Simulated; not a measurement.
# Si8Ag8Gd4, PBE: a self-consistent calculation at fixed positions

Program: an electronic-structure code (development build), plane waves with its own PAW datasets. The cell is a slab in vacuum. It was generated, and needn't be a real material.

## Input

Lengths are in Å, energies in eV and positions fractional. Keys for the starting density, mixing and convergence are left out.

```yaml
crystal:
  lattice:
    - [4.11042, 0.0, 0.0]
    - [2.092714, 5.831801, 0.0]
    - [0.0, 0.0, 26.551786]
  atoms:
    - { symbol: Si, position: [0.377159, 0.191353, 0.036141] }
    - { symbol: Si, position: [0.566854, 0.895803, 0.191263] }
    - { symbol: Si, position: [0.66217, 0.654646, 0.33516] }
    - { symbol: Si, position: [0.706783, 0.399474, 0.474024] }
    - { symbol: Si, position: [0.63136, 0.745497, 0.0128] }
    - { symbol: Si, position: [0.780992, 0.485267, 0.154401] }
    - { symbol: Si, position: [0.833858, 0.234736, 0.296576] }
    - { symbol: Si, position: [0.947481, 0.967472, 0.436954] }
    - { symbol: Ag, position: [0.759171, 0.36625, 0.060774] }
    - { symbol: Ag, position: [0.878089, 0.118096, 0.204808] }
    - { symbol: Ag, position: [0.0396, 0.867742, 0.347892] }
    - { symbol: Ag, position: [0.09511, 0.61312, 0.494206] }
    - { symbol: Ag, position: [0.35301, 0.271559, 0.136069] }
    - { symbol: Ag, position: [0.464154, 0.978165, 0.281778] }
    - { symbol: Ag, position: [0.578349, 0.732322, 0.421047] }
    - { symbol: Ag, position: [0.693867, 0.448746, 0.565581] }
    - { symbol: Gd, position: [0.088531, 0.812631, 0.093941] }
    - { symbol: Gd, position: [0.190182, 0.537297, 0.242026] }
    - { symbol: Gd, position: [0.284503, 0.306288, 0.386833] }
    - { symbol: Gd, position: [0.387264, 0.043683, 0.529621] }
kpoints:
  mp_grid: { grid: [5, 3, 1], shift: [0.0, 0.0, 0.0] }
magnetization:
  spin_polarized: false
scf:
  occupations: { method: fermi_dirac }
  lower_state_search: "off"
hamiltonian:
  pseudopotentials: { kind: paw }
  xc: pbe
basis:
  ecutwfc: 420
```

## Result

- Free energy: -103112.0132 eV per cell, -5155.6007 eV per atom (its zero depends on the PAW datasets)
- Energy extrapolated to zero smearing: -103110.2343 eV per cell
- Valence electrons: 256
- k-points at the start of the run: 8
- Spin: not polarised

Electrons near each atom are the smooth valence density's integral over a sphere (radii in Å: Si 1.40, Ag 1.40, Gd 1.40). The spheres may overlap, only waves up to 11 Å⁻¹ are summed, and the values aren't ionic charges.

| Atom | Electrons |
|---|---|
| Si 1 | 3.26 |
| Si 2 | 3.61 |
| Si 3 | 3.73 |
| Si 4 | 3.56 |
| Si 5 | 2.94 |
| Si 6 | 3.52 |
| Si 7 | 3.43 |
| Si 8 | 3.47 |
| Ag 9 | 18.37 |
| Ag 10 | 18.45 |
| Ag 11 | 18.48 |
| Ag 12 | 18.29 |
| Ag 13 | 18.37 |
| Ag 14 | 18.43 |
| Ag 15 | 18.50 |
| Ag 16 | 18.03 |
| Gd 17 | 15.79 |
| Gd 18 | 15.84 |
| Gd 19 | 15.84 |
| Gd 20 | 15.77 |

Long-wave Fourier components of the smooth valence density, as its integral over the cell times exp(-iG·r), in electrons:

| h k l | d, Å | Re | Im |
|---|---|---|---|
| 0 0 1 | 26.552 | -46.8 | -129 |
| 0 0 2 | 13.276 | 25.4 | -19.1 |
| 0 0 3 | 8.851 | -28.8 | -17.4 |
| 0 0 4 | 6.638 | 4.54 | -31.6 |
| 0 1 0 | 5.832 | -3.96 | -4.26 |
| 0 1 1 | 5.696 | 3.00 | -44.6 |
| 0 1 -1 | 5.696 | 7.40 | -7.40 |
| 0 1 2 | 5.339 | -67.7 | 24.0 |
| 0 1 -2 | 5.339 | 4.87 | -7.88 |
| 0 0 5 | 5.310 | -11.0 | 4.16 |
| 0 1 3 | 4.870 | 23.8 | 22.5 |
| 0 1 -3 | 4.870 | 1.82 | 3.29 |
| 0 0 6 | 4.425 | -23.8 | -32.0 |
| 0 1 4 | 4.381 | -4.12 | 7.63 |

This state isn't known to be the ground state.
